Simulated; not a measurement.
# YSn6Be6, a composed functional: a self-consistent calculation at fixed positions

Program: an electronic-structure code (development build), plane waves with its own PAW datasets. The cell is a known structure type with other elements put in, at an estimated volume, with no exact symmetry. It was generated, and needn't be a real material.

## Input

Lengths are in Å, energies in eV and positions fractional. Keys for the starting density, mixing and convergence are left out.

```yaml
crystal:
  lattice:
    - [2.63287117, 4.6719113, -0.02998067]
    - [-2.64783703, 4.68055128, 0.00472017]
    - [-0.05661905, -0.02379569, 8.69986822]
  atoms:
    - { symbol: "Y", position: [0.058856, 0.935456, 0.010671] }
    - { symbol: Sn, position: [0.33777, 0.242461, 0.476131] }
    - { symbol: Sn, position: [0.599427, 0.640654, 0.49365] }
    - { symbol: Sn, position: [0.30695, 0.3393, 0.021516] }
    - { symbol: Sn, position: [0.684061, 0.606861, 0.98935] }
    - { symbol: Sn, position: [0.027496, 0.030319, 0.672651] }
    - { symbol: Sn, position: [0.953052, 0.016222, 0.389937] }
    - { symbol: Be, position: [0.478747, 0.61562, 0.799229] }
    - { symbol: Be, position: [0.49317, 0.951939, 0.759438] }
    - { symbol: Be, position: [0.038968, 0.520378, 0.760166] }
    - { symbol: Be, position: [0.001207, 0.564574, 0.279608] }
    - { symbol: Be, position: [0.526867, 0.96762, 0.260812] }
    - { symbol: Be, position: [0.555665, 0.480447, 0.260285] }
kpoints:
  mp_grid: { grid: [4, 4, 2], shift: [0.5, 0.5, 0.5] }
magnetization:
  spin_polarized: false
scf:
  occupations: { method: fermi_dirac }
  lower_state_search: "off"
hamiltonian:
  pseudopotentials: { kind: paw }
  xc: { exchange: { rpw86: 0.26, pbe: 0.74 }, correlation: lda }
basis:
  ecutwfc: 420
```

## Result

- Free energy: -41030.4630 eV per cell, -3156.1895 eV per atom (its zero depends on the PAW datasets)
- Energy extrapolated to zero smearing: -41030.3667 eV per cell
- Valence electrons: 107
- k-points at the start of the run: 16
- Spin: not polarised

Electrons near each atom are the smooth valence density's integral over a sphere (radii in Å: Y 1.40, Sn 1.40, Be 1.31). The spheres may overlap, only waves up to 11 Å⁻¹ are summed, and the values aren't ionic charges.

| Atom | Electrons |
|---|---|
| Y 1 | 9.12 |
| Sn 2 | 12.61 |
| Sn 3 | 12.55 |
| Sn 4 | 12.55 |
| Sn 5 | 12.75 |
| Sn 6 | 12.60 |
| Sn 7 | 12.60 |
| Be 8 | 2.54 |
| Be 9 | 1.99 |
| Be 10 | 1.63 |
| Be 11 | 1.87 |
| Be 12 | 1.94 |
| Be 13 | 1.92 |

Long-wave Fourier components of the smooth valence density, as its integral over the cell times exp(-iG·r), in electrons:

| h k l | d, Å | Re | Im |
|---|---|---|---|
| 0 0 1 | 8.699 | -5.92 | -0.85 |
| 1 1 0 | 4.676 | 7.99 | -9.52 |
| 0 1 0 | 4.605 | 5.75 | -2.96 |
| 1 0 0 | 4.592 | 3.13 | -4.54 |
| 0 0 2 | 4.350 | 38.0 | 4.98 |
| 1 1 -1 | 4.128 | -12.6 | 0.15 |
| 1 1 1 | 4.109 | 2.10 | 7.07 |
| 1 0 -1 | 4.085 | -1.38 | -5.14 |
| 0 1 1 | 4.084 | -15.7 | 7.21 |
| 0 1 -1 | 4.055 | -11.2 | 2.13 |
| 1 0 1 | 4.037 | 1.16 | 1.73 |
| 1 1 -2 | 3.193 | -8.39 | -3.49 |
| 1 0 -2 | 3.180 | -9.01 | -1.33 |
| 1 1 2 | 3.176 | -11.4 | -3.89 |

This state isn't known to be the ground state.
